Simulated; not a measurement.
# PtEu2Si4Ti6, r2SCAN: a self-consistent calculation at fixed positions

Program: an electronic-structure code (development build), plane waves with its own PAW datasets. The cell is a known structure type with other elements put in, at an estimated volume. It was generated, and needn't be a real material.

## Input

Lengths are in Å, energies in eV and positions fractional. Keys for the starting density, mixing and convergence are left out.

```yaml
crystal:
  lattice:
    - [2.11488655, 3.66308832, 0.0]
    - [-2.11488655, 3.66308832, 0.0]
    - [0.0, -2.44205921, 17.204056]
  atoms:
    - { symbol: Pt, position: [0.0, 0.0, 0.0] }
    - { symbol: Eu, position: [0.43376, 0.43386, 0.30138] }
    - { symbol: Eu, position: [0.56624, 0.56614, 0.69862] }
    - { symbol: Si, position: [0.13494, 0.13494, 0.40482] }
    - { symbol: Si, position: [0.86506, 0.86506, 0.59518] }
    - { symbol: Si, position: [0.73418, 0.73408, 0.20244] }
    - { symbol: Si, position: [0.26582, 0.26592, 0.79756] }
    - { symbol: Ti, position: [0.81488, 0.81478, 0.44454] }
    - { symbol: Ti, position: [0.18512, 0.18522, 0.55546] }
    - { symbol: Ti, position: [0.68186, 0.68176, 0.04548] }
    - { symbol: Ti, position: [0.31814, 0.31824, 0.95452] }
    - { symbol: Ti, position: [0.0499, 0.0499, 0.1497] }
    - { symbol: Ti, position: [0.9501, 0.9501, 0.8503] }
kpoints:
  mp_grid: { grid: [5, 5, 1], shift: [0.5, 0.5, 0.0] }
magnetization:
  spin_polarized: false
scf:
  occupations: { method: methfessel_paxton, width: 0.0597 }
  lower_state_search: standard
hamiltonian:
  pseudopotentials: { kind: paw }
  xc: r2scan
basis:
  ecutwfc: 500
```

## Result

- Free energy: -47669.6939 eV per cell, -3666.8995 eV per atom (its zero depends on the PAW datasets)
- Energy extrapolated to zero smearing: -47669.6924 eV per cell
- Valence electrons: 140
- k-points at the start of the run: 13
- Spin: not polarised

Electrons near each atom are the smooth valence density's integral over a sphere (radii in Å: Pt 1.40, Eu 1.40, Si 1.40, Ti 1.40). The spheres may overlap, only waves up to 11 Å⁻¹ are summed, and the values aren't ionic charges.

| Atom | Electrons |
|---|---|
| Pt 1 | 17.47 |
| Eu 2 | 14.70 |
| Eu 3 | 14.70 |
| Si 4 | 3.60 |
| Si 5 | 3.60 |
| Si 6 | 3.50 |
| Si 7 | 3.50 |
| Ti 8 | 10.84 |
| Ti 9 | 10.84 |
| Ti 10 | 11.04 |
| Ti 11 | 11.04 |
| Ti 12 | 10.80 |
| Ti 13 | 10.80 |

Long-wave Fourier components of the smooth valence density, as its integral over the cell times exp(-iG·r), in electrons:

| h k l | d, Å | Re | Im |
|---|---|---|---|
| 0 0 1 | 17.204 | 17.4 | 0.00 |
| 0 0 2 | 8.602 | 17.8 | 0.00 |
| 0 0 3 | 5.735 | 19.2 | 0.00 |
| 0 0 4 | 4.301 | 15.2 | 0.00 |
| 0 1 0 | 3.654 | 9.75 | 0.00 |
| 1 0 0 | 3.654 | 9.78 | 0.00 |
| 1 1 -1 | 3.654 | 9.79 | 0.00 |
| 0 1 -1 | 3.627 | 14.9 | 0.00 |
| 1 0 -1 | 3.627 | 14.9 | 0.00 |
| 1 1 0 | 3.627 | 14.9 | 0.00 |
| 0 1 1 | 3.524 | 11.9 | 0.00 |
| 1 1 -2 | 3.524 | 11.9 | 0.00 |
| 1 0 1 | 3.524 | 11.9 | 0.00 |
| 0 1 -2 | 3.452 | 20.5 | 0.00 |

This state isn't known to be the ground state.
